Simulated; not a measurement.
# K4Cl4, PBE: a self-consistent calculation at fixed positions

Program: an electronic-structure code (development build), plane waves with its own PAW datasets. The cell is strained, with displaced atoms. It was generated, and needn't be a real material.

## Input

Lengths are in Å, energies in eV and positions fractional. Keys for the starting density, mixing and convergence are left out.

```yaml
crystal:
  lattice:
    - [-3.162233, 0.013918, 3.157368]
    - [3.190923, -6.362604, 3.158222]
    - [3.152396, 6.351913, 3.175366]
  atoms:
    - { symbol: K, position: [0.981036, 0.989642, 0.027332] }
    - { symbol: K, position: [0.047288, 0.496288, 0.537862] }
    - { symbol: K, position: [0.532962, 0.983981, 0.494157] }
    - { symbol: K, position: [0.417548, 0.515789, 0.029301] }
    - { symbol: Cl, position: [0.994867, 0.290813, 0.796749] }
    - { symbol: Cl, position: [0.00722, 0.778807, 0.224462] }
    - { symbol: Cl, position: [0.434954, 0.258831, 0.267159] }
    - { symbol: Cl, position: [0.624541, 0.738728, 0.765378] }
kpoints:
  mp_grid: { grid: [4, 3, 3], shift: [0.0, 0.5, 0.0] }
magnetization:
  spin_polarized: false
scf:
  occupations: { method: gaussian, width: 0.0566 }
  lower_state_search: "off"
hamiltonian:
  pseudopotentials: { kind: paw }
  xc: pbe
basis:
  ecutwfc: 420
```

## Result

- Free energy: -10483.8607 eV per cell, -1310.4826 eV per atom (its zero depends on the PAW datasets)
- Energy extrapolated to zero smearing: -10483.8607 eV per cell
- Valence electrons: 64
- k-points at the start of the run: 19
- Spin: not polarised

Electrons near each atom are the smooth valence density's integral over a sphere (radii in Å: K 1.40, Cl 1.28). The spheres may overlap, only waves up to 11 Å⁻¹ are summed, and the values aren't ionic charges.

| Atom | Electrons |
|---|---|
| K 1 | 7.91 |
| K 2 | 7.86 |
| K 3 | 7.81 |
| K 4 | 7.88 |
| Cl 5 | 6.23 |
| Cl 6 | 6.28 |
| Cl 7 | 6.23 |
| Cl 8 | 6.25 |

Long-wave Fourier components of the smooth valence density, as its integral over the cell times exp(-iG·r), in electrons:

| h k l | d, Å | Re | Im |
|---|---|---|---|
| 0 1 0 | 7.334 | -1.34 | 1.93 |
| 0 0 1 | 7.318 | 2.87 | -1.37 |
| 0 1 -1 | 6.357 | -0.12 | 5.83 |
| 0 1 1 | 4.482 | -0.56 | -3.09 |
| 1 0 0 | 4.469 | 2.69 | -1.49 |
| 0 2 -1 | 3.835 | -2.40 | -0.60 |
| 0 1 -2 | 3.828 | -2.93 | -1.54 |
| 1 -1 0 | 3.824 | 4.52 | 6.32 |
| 1 0 1 | 3.818 | -2.23 | 1.12 |
| 1 0 -1 | 3.810 | 8.85 | -3.57 |
| 1 1 0 | 3.808 | -5.08 | 6.70 |
| 0 2 0 | 3.667 | 6.10 | 4.78 |
| 1 -1 1 | 3.667 | 6.12 | -2.11 |
| 0 0 2 | 3.659 | 5.20 | -3.47 |

This state isn't known to be the ground state.
